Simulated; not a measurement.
# ScMn4Al8, a composed functional: a self-consistent calculation at fixed positions

Program: an electronic-structure code (development build), plane waves with its own PAW datasets. The cell is strained, with displaced atoms. It was generated, and needn't be a real material.

## Input

Lengths are in Å, energies in eV and positions fractional. Keys for the starting density, mixing and convergence are left out.

```yaml
crystal:
  lattice:
    - [-0.02651, -0.012873, 5.286695]
    - [4.218693, -4.250007, 2.631532]
    - [4.345809, 4.350612, -2.67747]
  atoms:
    - { symbol: Sc, position: [0.98737, 0.004369, 0.002325] }
    - { symbol: Mn, position: [0.485974, 0.995867, 0.467006] }
    - { symbol: Mn, position: [0.492243, 0.496484, 0.998598] }
    - { symbol: Mn, position: [0.000245, 0.993389, 0.491698] }
    - { symbol: Mn, position: [0.979388, 0.519645, 0.001291] }
    - { symbol: Al, position: [0.481004, 0.800295, 0.767132] }
    - { symbol: Al, position: [0.261696, 0.231734, 0.778307] }
    - { symbol: Al, position: [0.506879, 0.210701, 0.230576] }
    - { symbol: Al, position: [0.710254, 0.775054, 0.22527] }
    - { symbol: Al, position: [0.987276, 0.361714, 0.344416] }
    - { symbol: Al, position: [0.286735, 0.688686, 0.330762] }
    - { symbol: Al, position: [0.998519, 0.653629, 0.664037] }
    - { symbol: Al, position: [0.655483, 0.368649, 0.646039] }
kpoints:
  mp_grid: { grid: [4, 3, 3], shift: [0.0, 0.0, 0.0] }
magnetization:
  spin_polarized: false
scf:
  occupations: { method: methfessel_paxton, width: 0.1287 }
  lower_state_search: "off"
hamiltonian:
  pseudopotentials: { kind: paw }
  xc: { exchange: r2scan, correlation: pbesol }
basis:
  ecutwfc: 500
```

## Result

- Free energy: -22114.8753 eV per cell, -1701.1443 eV per atom (its zero depends on the PAW datasets)
- Energy extrapolated to zero smearing: -22114.8751 eV per cell
- Valence electrons: 95
- k-points at the start of the run: 19
- Spin: not polarised

Electrons near each atom are the smooth valence density's integral over a sphere (radii in Å: Sc 1.40, Mn 1.40, Al 1.40). The spheres may overlap, only waves up to 11 Å⁻¹ are summed, and the values aren't ionic charges.

| Atom | Electrons |
|---|---|
| Sc 1 | 9.38 |
| Mn 2 | 14.85 |
| Mn 3 | 14.73 |
| Mn 4 | 14.90 |
| Mn 5 | 14.80 |
| Al 6 | 2.42 |
| Al 7 | 2.39 |
| Al 8 | 2.45 |
| Al 9 | 2.60 |
| Al 10 | 2.29 |
| Al 11 | 2.43 |
| Al 12 | 2.31 |
| Al 13 | 2.18 |

Long-wave Fourier components of the smooth valence density, as its integral over the cell times exp(-iG·r), in electrons:

| h k l | d, Å | Re | Im |
|---|---|---|---|
| 0 0 1 | 6.135 | 6.33 | -3.81 |
| 0 1 0 | 5.993 | 6.46 | 2.53 |
| 1 0 -1 | 4.519 | 5.74 | 1.07 |
| 1 1 -1 | 4.511 | 5.81 | 0.33 |
| 1 0 0 | 4.492 | 6.64 | 0.30 |
| 1 1 0 | 4.478 | 5.95 | 0.13 |
| 0 1 -1 | 4.293 | -39.8 | 3.71 |
| 0 1 1 | 4.281 | -39.3 | -3.44 |
| 1 0 -2 | 3.139 | 6.58 | 4.26 |
| 1 1 -2 | 3.138 | 7.24 | 3.54 |
| 1 0 1 | 3.111 | 5.82 | 3.65 |
| 1 1 1 | 3.104 | 5.93 | 3.53 |
| 1 -1 -1 | 3.094 | 6.87 | -2.49 |
| 1 -1 0 | 3.087 | 6.01 | -3.08 |

This state isn't known to be the ground state.
